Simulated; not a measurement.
# ZrSrO3, r2SCAN: a self-consistent calculation at fixed positions

Program: an electronic-structure code (development build), plane waves with its own PAW datasets. The cell matches entry 1010424 of the Crystallography Open Database, at 1.072 times its volume per atom.

## Input

Lengths are in Å, energies in eV and positions fractional. Keys for the starting density, mixing and convergence are left out.

```yaml
crystal:
  lattice:
    - [4.185202, 0.0, 0.0]
    - [0.0, 4.185202, 0.0]
    - [0.0, 0.0, 4.185202]
  atoms:
    - { symbol: Zr, position: [0.0, 0.0, 0.0] }
    - { symbol: Sr, position: [0.5, 0.5, 0.5] }
    - { symbol: O, position: [0.5, 0.0, 0.0] }
    - { symbol: O, position: [0.0, 0.5, 0.0] }
    - { symbol: O, position: [0.0, 0.0, 0.5] }
kpoints:
  mp_grid: { grid: [4, 4, 4], shift: [0.0, 0.0, 0.0] }
magnetization:
  spin_polarized: false
scf:
  occupations: { method: cold, width: 0.1596 }
  lower_state_search: "off"
hamiltonian:
  pseudopotentials: { kind: paw }
  xc: r2scan
basis:
  ecutwfc: 500
```

## Result

- Free energy: -9465.7770 eV per cell, -1893.1554 eV per atom (its zero depends on the PAW datasets)
- Energy extrapolated to zero smearing: -9465.7770 eV per cell
- Valence electrons: 40
- k-points at the start of the run: 10
- Spin: not polarised

Electrons near each atom are the smooth valence density's integral over a sphere (radii in Å: Zr 1.40, Sr 1.40, O 0.95). The spheres may overlap, only waves up to 11 Å⁻¹ are summed, and the values aren't ionic charges.

| Atom | Electrons |
|---|---|
| Zr 1 | 10.41 |
| Sr 2 | 7.93 |
| O 3 | 5.75 |
| O 4 | 5.75 |
| O 5 | 5.75 |

Long-wave Fourier components of the smooth valence density, as its integral over the cell times exp(-iG·r), in electrons:

| h k l | d, Å | Re | Im |
|---|---|---|---|
| 0 0 1 | 4.185 | 6.90 | 0.00 |
| 0 1 0 | 4.185 | 6.90 | 0.00 |
| 1 0 0 | 4.185 | 6.90 | 0.00 |
| 0 1 1 | 2.959 | 5.73 | 0.00 |
| 0 1 -1 | 2.959 | 5.73 | 0.00 |
| 1 0 1 | 2.959 | 5.73 | 0.00 |
| 1 0 -1 | 2.959 | 5.73 | 0.00 |
| 1 1 0 | 2.959 | 5.73 | 0.00 |
| 1 -1 0 | 2.959 | 5.73 | 0.00 |
| 1 1 1 | 2.416 | -10.5 | 0.00 |
| 1 1 -1 | 2.416 | -10.5 | 0.00 |
| 1 -1 1 | 2.416 | -10.5 | 0.00 |
| 1 -1 -1 | 2.416 | -10.5 | 0.00 |
| 0 0 2 | 2.093 | 15.8 | 0.00 |

This state isn't known to be the ground state.
